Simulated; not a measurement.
# NbV3Bi4Cd2, r2SCAN: a self-consistent calculation at fixed positions

Program: an electronic-structure code (development build), plane waves with its own PAW datasets. The cell is a crystal's, with a point defect. It was generated, and needn't be a real material.

## Input

Lengths are in Å, energies in eV and positions fractional. Keys for the starting density, mixing and convergence are left out.

```yaml
crystal:
  lattice:
    - [0.048954, -0.008404, 6.603598]
    - [6.752166, -3.475093, 3.355576]
    - [6.618319, 3.308048, -3.256653]
  atoms:
    - { symbol: Nb, position: [0.298083, 0.050613, 0.674541] }
    - { symbol: V, position: [0.69466, 0.945983, 0.33034] }
    - { symbol: V, position: [0.204127, 0.660387, 0.048756] }
    - { symbol: V, position: [0.807311, 0.345487, 0.949774] }
    - { symbol: Bi, position: [0.299087, 0.842227, 0.419927] }
    - { symbol: Bi, position: [0.720618, 0.162379, 0.58153] }
    - { symbol: Bi, position: [0.298414, 0.378933, 0.860584] }
    - { symbol: Bi, position: [0.758456, 0.623364, 0.168449] }
    - { symbol: Cd, position: [0.210517, 0.517693, 0.492905] }
    - { symbol: Cd, position: [0.807116, 0.479958, 0.516448] }
kpoints:
  mp_grid: { grid: [4, 3, 3], shift: [0.5, 0.5, 0.5] }
magnetization:
  spin_polarized: false
scf:
  occupations: { method: cold, width: 0.0114 }
  lower_state_search: "off"
hamiltonian:
  pseudopotentials: { kind: paw }
  xc: r2scan
basis:
  ecutwfc: 500
```

## Result

- Free energy: -79479.9207 eV per cell, -7947.9921 eV per atom (its zero depends on the PAW datasets)
- Energy extrapolated to zero smearing: -79479.9205 eV per cell
- Valence electrons: 152
- k-points at the start of the run: 18
- Spin: not polarised

Electrons near each atom are the smooth valence density's integral over a sphere (radii in Å: Nb 1.40, V 1.40, Bi 1.40, Cd 1.40). The spheres may overlap, only waves up to 11 Å⁻¹ are summed, and the values aren't ionic charges.

| Atom | Electrons |
|---|---|
| Nb 1 | 10.91 |
| V 2 | 11.54 |
| V 3 | 11.47 |
| V 4 | 11.49 |
| Bi 5 | 12.86 |
| Bi 6 | 12.86 |
| Bi 7 | 12.99 |
| Bi 8 | 13.05 |
| Cd 9 | 19.06 |
| Cd 10 | 19.02 |

Long-wave Fourier components of the smooth valence density, as its integral over the cell times exp(-iG·r), in electrons:

| h k l | d, Å | Re | Im |
|---|---|---|---|
| 0 1 1 | 6.683 | 29.2 | -1.59 |
| 0 1 0 | 6.104 | -31.6 | 0.32 |
| 0 0 1 | 5.982 | -32.1 | -0.40 |
| 1 1 0 | 5.955 | -3.53 | 1.04 |
| 1 0 -1 | 5.886 | -14.8 | -0.41 |
| 1 1 -1 | 4.733 | 4.22 | -1.97 |
| 1 0 0 | 4.723 | 1.91 | 0.74 |
| 1 2 0 | 3.915 | 6.82 | -4.35 |
| 1 -1 -1 | 3.869 | 14.0 | -3.30 |
| 1 1 1 | 3.845 | 3.62 | 6.16 |
| 1 0 -2 | 3.813 | 1.31 | 0.89 |
| 0 2 1 | 3.766 | -39.4 | 0.77 |
| 1 2 1 | 3.719 | -7.92 | 0.17 |
| 0 1 2 | 3.680 | -34.6 | -0.53 |

This state isn't known to be the ground state.
